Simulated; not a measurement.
# Ba2Br2F2, PBEsol with spin-orbit coupling: a self-consistent calculation at fixed positions

Program: an electronic-structure code (development build), plane waves with its own PAW datasets. The cell is strained, with displaced atoms. It was generated, and needn't be a real material.

## Input

Lengths are in Å, energies in eV and positions fractional. Keys for the starting density, mixing and convergence are left out.

```yaml
crystal:
  lattice:
    - [4.549918, 0.012434, 0.000172]
    - [0.012434, 4.58269, -0.006973]
    - [0.000284, -0.01151, 7.512045]
  atoms:
    - { symbol: Ba, position: [0.222566, 0.24642, 0.185715] }
    - { symbol: Ba, position: [0.639732, 0.677155, 0.82529] }
    - { symbol: Br, position: [0.194902, 0.260965, 0.666154] }
    - { symbol: Br, position: [0.827286, 0.768373, 0.403393] }
    - { symbol: F, position: [0.727381, 0.162475, 0.97034] }
    - { symbol: F, position: [0.238313, 0.776536, 0.069586] }
kpoints:
  mp_grid: { grid: [4, 4, 3], shift: [0.0, 0.0, 0.0] }
magnetization:
  noncollinear: true
  spin_orbit: true
scf:
  occupations: { method: fermi_dirac }
hamiltonian:
  pseudopotentials: { kind: paw_fr }
  xc: pbesol
basis:
  ecutwfc: 420
```

## Result

- Free energy: -18821.1820 eV per cell, -3136.8637 eV per atom (its zero depends on the PAW datasets)
- Energy extrapolated to zero smearing: -18821.1820 eV per cell
- Valence electrons: 48
- k-points at the start of the run: 26
- Spin: spinor wavefunctions, with every site's spin moment under 0.01 μB

Electrons near each atom are the smooth valence density's integral over a sphere (radii in Å: Ba 1.40, Br 1.40, F 0.96). The spheres may overlap, only waves up to 11 Å⁻¹ are summed, and the values aren't ionic charges.

| Atom | Electrons |
|---|---|
| Ba 1 | 7.37 |
| Ba 2 | 7.37 |
| Br 3 | 6.11 |
| Br 4 | 6.09 |
| F 5 | 6.69 |
| F 6 | 6.71 |

Long-wave Fourier components of the smooth valence density, as its integral over the cell times exp(-iG·r), in electrons:

| h k l | d, Å | Re | Im |
|---|---|---|---|
| 0 0 1 | 7.512 | 11.5 | -0.03 |
| 0 1 0 | 4.583 | 2.18 | 0.24 |
| 1 0 0 | 4.550 | 0.71 | -1.59 |
| 0 1 -1 | 3.917 | 1.92 | 1.56 |
| 0 1 1 | 3.907 | 3.92 | -3.44 |
| 1 0 1 | 3.892 | -10.1 | -4.79 |
| 1 0 -1 | 3.892 | 2.25 | 3.09 |
| 0 0 2 | 3.756 | 2.79 | -1.71 |
| 1 1 0 | 3.238 | -1.22 | -0.20 |
| 1 -1 0 | 3.220 | 2.85 | 2.58 |
| 1 1 -1 | 2.975 | 7.59 | 1.11 |
| 1 1 1 | 2.971 | 13.3 | -0.34 |
| 1 -1 1 | 2.962 | -13.1 | 3.72 |
| 1 -1 -1 | 2.957 | -7.68 | -0.13 |

This state isn't known to be the ground state.
